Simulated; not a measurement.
# HfSi6Mn6, a composed functional: a self-consistent calculation at fixed positions

Program: an electronic-structure code (development build), plane waves with its own PAW datasets. The cell is a known structure type with other elements put in, then strained and with its atoms displaced. It was generated, and needn't be a real material.

## Input

Lengths are in Å, energies in eV and positions fractional. Keys for the starting density, mixing and convergence are left out.

```yaml
crystal:
  lattice:
    - [4.899215, 0.01335, 0.057319]
    - [-2.438046, 4.241402, -0.004269]
    - [0.091424, 0.044921, 7.863254]
  atoms:
    - { symbol: Hf, position: [0.010166, 0.012525, 0.999491] }
    - { symbol: Si, position: [0.337703, 0.668883, 0.50269] }
    - { symbol: Si, position: [0.665177, 0.335628, 0.496007] }
    - { symbol: Si, position: [0.330449, 0.655162, 0.997664] }
    - { symbol: Si, position: [0.674221, 0.331575, 0.999911] }
    - { symbol: Si, position: [0.007321, 0.007473, 0.339044] }
    - { symbol: Si, position: [0.002507, 0.007536, 0.669287] }
    - { symbol: Mn, position: [0.493445, 0.998472, 0.245062] }
    - { symbol: Mn, position: [0.510469, 0.503993, 0.249079] }
    - { symbol: Mn, position: [0.003855, 0.487279, 0.242085] }
    - { symbol: Mn, position: [0.992942, 0.490981, 0.74746] }
    - { symbol: Mn, position: [0.50533, 0.505728, 0.749042] }
    - { symbol: Mn, position: [0.50249, 0.014252, 0.760848] }
kpoints:
  mp_grid: { grid: [4, 4, 3], shift: [0.0, 0.5, 0.5] }
magnetization:
  spin_polarized: false
scf:
  occupations: { method: fermi_dirac }
  lower_state_search: "off"
hamiltonian:
  pseudopotentials: { kind: paw }
  xc: { exchange: r2scan, correlation: pbe }
basis:
  ecutwfc: 500
```

## Result

- Free energy: -42988.2205 eV per cell, -3306.7862 eV per atom (its zero depends on the PAW datasets)
- Energy extrapolated to zero smearing: -42987.9382 eV per cell
- Valence electrons: 140
- k-points at the start of the run: 24
- Spin: not polarised

Electrons near each atom are the smooth valence density's integral over a sphere (radii in Å: Hf 1.40, Si 1.40, Mn 1.40). The spheres may overlap, only waves up to 11 Å⁻¹ are summed, and the values aren't ionic charges.

| Atom | Electrons |
|---|---|
| Hf 1 | 24.08 |
| Si 2 | 3.67 |
| Si 3 | 3.71 |
| Si 4 | 4.02 |
| Si 5 | 4.06 |
| Si 6 | 3.60 |
| Si 7 | 3.67 |
| Mn 8 | 15.25 |
| Mn 9 | 15.27 |
| Mn 10 | 15.28 |
| Mn 11 | 15.30 |
| Mn 12 | 15.30 |
| Mn 13 | 15.28 |

Long-wave Fourier components of the smooth valence density, as its integral over the cell times exp(-iG·r), in electrons:

| h k l | d, Å | Re | Im |
|---|---|---|---|
| 0 0 1 | 7.861 | 22.7 | 0.18 |
| 1 0 0 | 4.253 | -3.85 | -0.26 |
| 0 1 0 | 4.248 | -4.07 | -3.86 |
| 1 -1 0 | 4.234 | -3.74 | 0.16 |
| 0 0 2 | 3.931 | -45.9 | -0.66 |
| 1 0 1 | 3.782 | 16.2 | -1.13 |
| 0 1 1 | 3.755 | 19.2 | -1.69 |
| 1 -1 1 | 3.750 | 17.2 | 0.46 |
| 0 1 -1 | 3.720 | 17.8 | -1.70 |
| 1 -1 -1 | 3.705 | 15.3 | 0.28 |
| 1 0 -1 | 3.701 | 18.2 | -1.33 |
| 1 0 2 | 2.925 | 34.6 | -3.79 |
| 1 -1 2 | 2.902 | 34.6 | 1.05 |
| 0 1 2 | 2.901 | 34.6 | 2.77 |

This state isn't known to be the ground state.
